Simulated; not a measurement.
# Co3Se4, BLYP with spin-orbit coupling: a self-consistent calculation at fixed positions

Program: an electronic-structure code (development build), plane waves with its own PAW datasets. The cell is strained, with displaced atoms. It was generated, and needn't be a real material.

## Input

Lengths are in Å, energies in eV and positions fractional. Keys for the starting density, mixing and convergence are left out.

```yaml
crystal:
  lattice:
    - [0.096817, 3.476245, -0.115044]
    - [2.974021, -1.831003, 5.55499]
    - [3.245661, 0.256954, -5.465934]
  atoms:
    - { symbol: Co, position: [0.539023, 0.972385, 0.481849], spin: 3, spin_axis: [0.51015, 0.04039, -0.85914] }
    - { symbol: Co, position: [0.824421, 0.552599, 0.755078], spin: 3, spin_axis: [0.51015, 0.04039, -0.85914] }
    - { symbol: Co, position: [0.241195, 0.513366, 0.329498], spin: 3, spin_axis: [0.51015, 0.04039, -0.85914] }
    - { symbol: Se, position: [0.635396, 0.228057, 0.313892] }
    - { symbol: Se, position: [0.346868, 0.743885, 0.686499] }
    - { symbol: Se, position: [0.11979, 0.26731, 0.814727] }
    - { symbol: Se, position: [0.875894, 0.747308, 0.212922] }
kpoints:
  mp_grid: { grid: [5, 4, 4], shift: [0.0, 0.0, 0.0] }
magnetization:
  noncollinear: true
  spin_orbit: true
scf:
  occupations: { method: gaussian, width: 0.1192 }
hamiltonian:
  pseudopotentials: { kind: paw_fr }
  xc: blyp
basis:
  ecutwfc: 420
```

## Result

- Free energy: -37324.2666 eV per cell, -5332.0381 eV per atom (its zero depends on the PAW datasets)
- Energy extrapolated to zero smearing: -37324.2478 eV per cell
- Valence electrons: 115
- k-points at the start of the run: 80
- Spin: spinor wavefunctions, with every site's spin moment under 0.01 μB

Electrons near each atom are the smooth valence density's integral over a sphere (radii in Å: Co 1.39, Se 1.40). The spheres may overlap, only waves up to 11 Å⁻¹ are summed, and the values aren't ionic charges.

| Atom | Electrons |
|---|---|
| Co 1 | 17.08 |
| Co 2 | 17.03 |
| Co 3 | 17.22 |
| Se 4 | 15.11 |
| Se 5 | 15.86 |
| Se 6 | 14.97 |
| Se 7 | 15.25 |

Long-wave Fourier components of the smooth valence density, as the integral over the cell of the density times exp(-iG·r), in electrons:

| h k l | d, Å | Re | Im |
|---|---|---|---|
| 0 1 -1 | 5.473 | -6.53 | 0.85 |
| 0 0 1 | 5.465 | -24.2 | -0.61 |
| 0 1 0 | 5.405 | -15.0 | 9.06 |
| 1 0 0 | 3.315 | -3.65 | 1.23 |
| 1 -1 0 | 3.288 | -19.6 | 6.93 |
| 0 1 -2 | 3.170 | 4.38 | 3.05 |
| 1 -1 1 | 3.154 | 20.7 | -10.2 |
| 0 2 -1 | 3.135 | -18.2 | 0.72 |
| 0 1 1 | 3.130 | -10.1 | -9.60 |
| 1 0 -1 | 2.941 | 14.0 | -4.65 |
| 1 0 1 | 2.738 | 28.3 | 9.21 |
| 0 2 -2 | 2.737 | 24.2 | 3.01 |
| 0 0 2 | 2.732 | -37.0 | 16.5 |
| 1 -2 1 | 2.711 | -49.2 | -2.06 |

This state isn't known to be the ground state.
